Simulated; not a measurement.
# Nd2O2Cl2, a composed functional: a self-consistent calculation at fixed positions

Program: an electronic-structure code (development build), plane waves with its own PAW datasets. The cell matches entry 9009173 of the Crystallography Open Database, at 0.997 times its volume per atom.

## Input

Lengths are in Å, energies in eV and positions fractional. Keys for the starting density, mixing and convergence are left out.

```yaml
crystal:
  lattice:
    - [4.014411, 0.0, 0.0]
    - [0.0, 4.014411, 0.0]
    - [0.0, 0.0, 6.775943]
  atoms:
    - { symbol: Nd, position: [0.0, 0.5, 0.18], spin: 3.0 }
    - { symbol: Nd, position: [0.5, 0.0, 0.82], spin: 3.0 }
    - { symbol: O, position: [0.0, 0.0, 0.0], spin: 0.0 }
    - { symbol: O, position: [0.5, 0.5, 0.0], spin: 0.0 }
    - { symbol: Cl, position: [0.0, 0.5, 0.64], spin: 0.0 }
    - { symbol: Cl, position: [0.5, 0.0, 0.36], spin: 0.0 }
kpoints:
  mp_grid: { grid: [5, 5, 3], shift: [0, 0, 0] }
magnetization:
  spin_polarized: true
scf:
  occupations: { method: fermi_dirac }
hamiltonian:
  pseudopotentials: { kind: paw }
  xc:
    exchange: pbe
    correlation: pbe
    exx: { coeff: 0.243, omega: 0.185 }
basis:
  ecutwfc: 420
```

## Result

- Free energy: -17976.4996 eV per cell, -2996.0833 eV per atom (its zero depends on the PAW datasets)
- Energy extrapolated to zero smearing: -17976.4996 eV per cell
- Valence electrons: 54
- k-points at the start of the run: 12
- Spin: collinear
- Total spin moment of the cell: about 6.0 μB

Electrons near each atom are the smooth valence density's integral over a sphere (radii in Å: Nd 1.40, O 0.95, Cl 1.28). The spheres may overlap, only waves up to 11 Å⁻¹ are summed, and the values aren't ionic charges. The spin moments are the program's own, from other spheres that don't overlap.

| Atom | Electrons | Spin moment, μB |
|---|---|---|
| Nd 1 | 11.45 | 2.90 |
| Nd 2 | 11.45 | 2.90 |
| O 3 | 5.76 | -0.02 |
| O 4 | 5.76 | -0.02 |
| Cl 5 | 6.29 | -0.01 |
| Cl 6 | 6.29 | -0.01 |

Long-wave Fourier components of the smooth valence density, as its integral over the cell times exp(-iG·r), in electrons:

| h k l | d, Å | Re | Im |
|---|---|---|---|
| 0 0 1 | 6.776 | 13.7 | 0.00 |
| 0 1 1 | 3.454 | 0.00 | 7.28 |
| 0 1 -1 | 3.454 | 0.00 | -7.28 |
| 1 0 1 | 3.454 | 0.00 | -7.28 |
| 1 0 -1 | 3.454 | 0.00 | 7.28 |
| 0 0 2 | 3.388 | -1.15 | 0.00 |
| 1 1 0 | 2.839 | -9.83 | 0.00 |
| 1 -1 0 | 2.839 | -9.83 | 0.00 |
| 1 1 1 | 2.618 | 7.36 | 0.00 |
| 1 1 -1 | 2.618 | 7.37 | -0.01 |
| 1 -1 1 | 2.618 | 7.36 | 0.00 |
| 1 -1 -1 | 2.618 | 7.37 | 0.01 |
| 0 1 2 | 2.589 | 0.00 | 13.7 |
| 0 1 -2 | 2.589 | 0.00 | -13.7 |

This state isn't known to be the ground state. An open f shell has many self-consistent states, and a run often ends in a higher one.
